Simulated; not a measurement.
# Yb2Se6, r2SCAN with spin-orbit coupling: a self-consistent calculation at fixed positions

Program: an electronic-structure code (development build), plane waves with its own PAW datasets. The cell is a known structure type with other elements put in, at an estimated volume. It was generated, and needn't be a real material.

## Input

Lengths are in Å, energies in eV and positions fractional. Keys for the starting density, mixing and convergence are left out.

```yaml
crystal:
  lattice:
    - [4.978372, 0.0, 0.0]
    - [0.0, 4.978372, 0.0]
    - [0.0, 0.0, 9.956744]
  atoms:
    - { symbol: Yb, position: [0.0, 0.0, 0.0], spin: 1, spin_axis: [0.0, 0.0, 1.0] }
    - { symbol: Yb, position: [0.0, 0.0, 0.5], spin: 1, spin_axis: [0.0, 0.0, 1.0] }
    - { symbol: Se, position: [0.5, 0.0, 0.0] }
    - { symbol: Se, position: [0.5, 0.0, 0.5] }
    - { symbol: Se, position: [0.0, 0.5, 0.0] }
    - { symbol: Se, position: [0.0, 0.5, 0.5] }
    - { symbol: Se, position: [0.0, 0.0, 0.25] }
    - { symbol: Se, position: [0.0, 0.0, 0.75] }
kpoints:
  mp_grid: { grid: [4, 4, 2], shift: [0.5, 0.5, 0.0] }
magnetization:
  noncollinear: true
  spin_orbit: true
scf:
  occupations: { method: fermi_dirac }
hamiltonian:
  pseudopotentials: { kind: paw_fr }
  xc: r2scan
basis:
  ecutwfc: 500
```

## Result

- Free energy: -60414.2647 eV per cell, -7551.7831 eV per atom (its zero depends on the PAW datasets)
- Energy extrapolated to zero smearing: -60414.0822 eV per cell
- Valence electrons: 144
- k-points at the start of the run: 6
- Spin: spinor wavefunctions, with every site's spin moment under 0.01 μB

Electrons near each atom are the smooth valence density's integral over a sphere (radii in Å: Yb 1.40, Se 1.40). The spheres may overlap, only waves up to 11 Å⁻¹ are summed, and the values aren't ionic charges.

| Atom | Electrons |
|---|---|
| Yb 1 | 22.59 |
| Yb 2 | 22.59 |
| Se 3 | 15.01 |
| Se 4 | 15.01 |
| Se 5 | 15.01 |
| Se 6 | 15.01 |
| Se 7 | 15.00 |
| Se 8 | 15.00 |

Long-wave Fourier components of the smooth valence density, as its integral over the cell times exp(-iG·r), in electrons:

| h k l | d, Å | Re | Im |
|---|---|---|---|
| 0 0 2 | 4.978 | 68.0 | 0.00 |
| 0 1 0 | 4.978 | 67.9 | 0.00 |
| 1 0 0 | 4.978 | 67.9 | 0.00 |
| 0 1 2 | 3.520 | 11.9 | 0.00 |
| 0 1 -2 | 3.520 | 11.9 | 0.00 |
| 1 0 2 | 3.520 | 11.9 | 0.00 |
| 1 0 -2 | 3.520 | 11.9 | 0.00 |
| 1 1 0 | 3.520 | 11.9 | 0.00 |
| 1 -1 0 | 3.520 | 11.9 | 0.00 |
| 1 1 2 | 2.874 | -31.4 | 0.00 |
| 1 1 -2 | 2.874 | -31.4 | 0.00 |
| 1 -1 2 | 2.874 | -31.4 | 0.00 |
| 1 -1 -2 | 2.874 | -31.4 | 0.00 |
| 0 0 4 | 2.489 | 85.8 | 0.00 |

This state isn't known to be the ground state.
